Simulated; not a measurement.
# Rb2O8Re2, PBE: a self-consistent calculation at fixed positions

Program: an electronic-structure code (development build), plane waves with its own PAW datasets. The cell is a crystal's, with a point defect. It was generated, and needn't be a real material. It carries a charge of -1 e.

## Input

Lengths are in Å, energies in eV and positions fractional. Keys for the starting density, mixing and convergence are left out.

```yaml
crystal:
  lattice:
    - [-0.087032, 5.548135, -0.027762]
    - [5.926553, -0.087032, -0.048488]
    - [2.973767, 2.761473, -7.03543]
  atoms:
    - { symbol: Rb, position: [0.111981, 0.375062, 0.268824] }
    - { symbol: Rb, position: [0.864784, 0.625597, 0.759774] }
    - { symbol: O, position: [0.373003, 0.130563, 0.749597] }
    - { symbol: Re, position: [0.604938, 0.858094, 0.265169] }
    - { symbol: O, position: [0.428909, 0.275391, 0.899037] }
    - { symbol: O, position: [0.76022, 0.675331, 0.420694] }
    - { symbol: Re, position: [0.191892, 0.820781, 0.906583] }
    - { symbol: O, position: [0.33742, 0.892821, 0.419903] }
    - { symbol: O, position: [0.600128, 0.741199, 0.092584] }
    - { symbol: O, position: [0.232584, 0.32028, 0.594093] }
    - { symbol: O, position: [0.831197, 0.194169, 0.076835] }
    - { symbol: O, position: [0.682903, 0.083408, 0.601586] }
kpoints:
  mp_grid: { grid: [4, 4, 3], shift: [0.0, 0.5, 0.0] }
magnetization:
  spin_polarized: false
scf:
  occupations: { method: fermi_dirac }
  lower_state_search: "off"
hamiltonian:
  pseudopotentials: { kind: paw }
  xc: pbe
total_charge: -1
basis:
  ecutwfc: 420
```

## Result

- Free energy: -32784.7422 eV per cell, -2732.0618 eV per atom (its zero depends on the PAW datasets)
- Energy extrapolated to zero smearing: -32784.4968 eV per cell
- Valence electrons: 97
- k-points at the start of the run: 24
- Spin: not polarised

Electrons near each atom are the smooth valence density's integral over a sphere (radii in Å: Rb 1.40, O 0.95, Re 1.40). The spheres may overlap, only waves up to 11 Å⁻¹ are summed, and the values aren't ionic charges.

| Atom | Electrons |
|---|---|
| Rb 1 | 7.51 |
| Rb 2 | 7.53 |
| O 3 | 5.49 |
| Re 4 | 14.98 |
| O 5 | 5.32 |
| O 6 | 5.62 |
| Re 7 | 13.62 |
| O 8 | 5.82 |
| O 9 | 5.67 |
| O 10 | 5.35 |
| O 11 | 5.47 |
| O 12 | 5.34 |

Long-wave Fourier components of the smooth valence density, as the integral over the cell of the density times exp(-iG·r), in electrons:

| h k l | d, Å | Re | Im |
|---|---|---|---|
| 0 0 1 | 6.996 | 4.31 | -1.05 |
| 0 1 1 | 5.487 | 11.0 | 2.27 |
| 0 1 0 | 5.424 | 11.8 | 11.5 |
| 1 0 1 | 5.173 | 15.9 | 1.29 |
| 1 0 0 | 5.139 | -10.1 | -1.00 |
| 1 -1 0 | 4.112 | -4.64 | 2.86 |
| 1 1 1 | 3.989 | 3.09 | 8.40 |
| 0 1 2 | 3.694 | -14.9 | -0.15 |
| 0 1 -1 | 3.636 | -8.78 | 3.38 |
| 1 0 2 | 3.587 | 16.2 | -3.60 |
| 1 0 -1 | 3.553 | -10.3 | -7.28 |
| 1 -1 -1 | 3.551 | -31.9 | -4.14 |
| 1 -1 1 | 3.539 | 25.1 | -5.97 |
| 0 0 2 | 3.498 | -5.10 | 7.35 |

This state isn't known to be the ground state.
